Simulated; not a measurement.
# KBaGeH, r2SCAN: a self-consistent calculation at fixed positions

Program: an electronic-structure code (development build), plane waves with its own PAW datasets. The cell is a known structure type with other elements put in, then strained and with its atoms displaced. It was generated, and needn't be a real material.

## Input

Lengths are in Å, energies in eV and positions fractional. Keys for the starting density, mixing and convergence are left out.

```yaml
crystal:
  lattice:
    - [2.365197, 4.003754, -0.03379]
    - [-2.335311, 3.986499, 0.036835]
    - [-0.085036, 0.002116, 5.61919]
  atoms:
    - { symbol: K, position: [0.65964, 0.663054, 0.555664] }
    - { symbol: Ba, position: [0.007099, 0.999516, 0.00555] }
    - { symbol: Ge, position: [0.335506, 0.333979, 0.455789] }
    - { symbol: H, position: [0.658566, 0.664345, 0.875902] }
kpoints:
  mp_grid: { grid: [5, 5, 3], shift: [0.5, 0.0, 0.0] }
magnetization:
  spin_polarized: false
scf:
  occupations: { method: methfessel_paxton, width: 0.0763 }
  lower_state_search: "off"
hamiltonian:
  pseudopotentials: { kind: paw }
  xc: r2scan
basis:
  ecutwfc: 500
```

## Result

- Free energy: -11824.1039 eV per cell, -2956.0260 eV per atom (its zero depends on the PAW datasets)
- Energy extrapolated to zero smearing: -11824.1038 eV per cell
- Valence electrons: 34
- k-points at the start of the run: 38
- Spin: not polarised

Electrons near each atom are the smooth valence density's integral over a sphere (radii in Å: K 1.40, Ba 1.40, Ge 1.40, H 0.66). The spheres may overlap, only waves up to 11 Å⁻¹ are summed, and the values aren't ionic charges.

| Atom | Electrons |
|---|---|
| K 1 | 8.16 |
| Ba 2 | 7.32 |
| Ge 3 | 12.74 |
| H 4 | 0.69 |

Long-wave Fourier components of the smooth valence density, as its integral over the cell times exp(-iG·r), in electrons:

| h k l | d, Å | Re | Im |
|---|---|---|---|
| 0 0 1 | 5.617 | -11.1 | -0.41 |
| 1 0 0 | 4.064 | -4.45 | -3.82 |
| 0 1 0 | 4.037 | -4.22 | -3.55 |
| 1 1 0 | 3.995 | -3.47 | 3.19 |
| 1 0 -1 | 3.333 | 15.9 | 4.55 |
| 0 1 1 | 3.320 | 6.73 | 4.66 |
| 1 1 1 | 3.257 | 15.1 | -4.64 |
| 1 1 -1 | 3.254 | 5.91 | -4.83 |
| 1 0 1 | 3.253 | 6.76 | 4.37 |
| 0 1 -1 | 3.238 | 15.4 | 4.66 |
| 0 0 2 | 2.809 | 14.5 | 2.35 |
| 1 -1 0 | 2.349 | 14.7 | -0.07 |
| 1 0 -2 | 2.339 | -8.33 | -2.07 |
| 0 1 2 | 2.335 | 2.07 | -4.63 |

This state isn't known to be the ground state.
